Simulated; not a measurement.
# Nb2Sb2Se2, r2SCANh: a self-consistent calculation at fixed positions

Program: an electronic-structure code (development build), plane waves with its own PAW datasets. The cell is a known structure type with other elements put in, at an estimated volume. It was generated, and needn't be a real material.

## Input

Lengths are in Å, energies in eV and positions fractional. Keys for the starting density, mixing and convergence are left out.

```yaml
crystal:
  lattice:
    - [0.0, 0.0, 5.094202]
    - [3.706638, 0.0, 0.0]
    - [1.853319, 6.40414, -2.547101]
  atoms:
    - { symbol: Nb, position: [0.6232, 0.8768, 0.2464] }
    - { symbol: Nb, position: [0.3768, 0.1232, 0.7536] }
    - { symbol: Sb, position: [0.235, 0.5, 0.0] }
    - { symbol: Sb, position: [0.765, 0.5, 0.0] }
    - { symbol: Se, position: [0.212, 0.788, 0.424] }
    - { symbol: Se, position: [0.788, 0.212, 0.576] }
kpoints:
  mp_grid: { grid: [2, 3, 2], shift: [0, 0, 0] }
magnetization:
  spin_polarized: false
scf:
  occupations: { method: cold, width: 0.0391 }
hamiltonian:
  pseudopotentials: { kind: paw }
  xc: r2scanh
basis:
  ecutwfc: 500
```

## Result

The hybrid ran on the mesh above. Its free energy and density were then corrected to a 4×5×3 mesh, by adding the change that an r2SCAN run showed between the two meshes.

- Free energy: -33081.7980 eV per cell, -5513.6330 eV per atom (its zero depends on the PAW datasets)
- Valence electrons: 88
- k-points at the start of the run: 6
- Spin: not polarised

Electrons near each atom are the smooth valence density's integral over a sphere (radii in Å: Nb 1.40, Sb 1.40, Se 1.40). The spheres may overlap, only waves up to 11 Å⁻¹ are summed, and the values aren't ionic charges.

| Atom | Electrons |
|---|---|
| Nb 1 | 11.28 |
| Nb 2 | 11.28 |
| Sb 3 | 13.64 |
| Sb 4 | 13.64 |
| Se 5 | 15.13 |
| Se 6 | 15.13 |

Long-wave Fourier components of the smooth valence density, as its integral over the cell times exp(-iG·r), in electrons:

| h k l | d, Å | Re | Im |
|---|---|---|---|
| 0 0 1 | 6.404 | 0.81 | 0.00 |
| 1 0 0 | 4.734 | -5.38 | 0.00 |
| 1 0 -1 | 4.734 | -5.38 | 0.00 |
| 0 1 0 | 3.561 | -3.09 | 0.00 |
| 0 1 1 | 3.561 | -3.09 | 0.00 |
| 1 0 1 | 3.272 | -3.44 | 0.00 |
| 1 0 -2 | 3.272 | -3.44 | 0.00 |
| 0 0 2 | 3.202 | 17.5 | 0.00 |
| 1 1 0 | 2.997 | 6.64 | 0.00 |
| 1 -1 -1 | 2.997 | 6.63 | 0.00 |
| 0 1 2 | 2.799 | -38.7 | 0.00 |
| 0 1 -1 | 2.799 | -38.7 | 0.00 |
| 1 1 1 | 2.715 | -19.9 | 0.00 |
| 1 1 -1 | 2.715 | -19.9 | 0.00 |

This state isn't known to be the ground state.
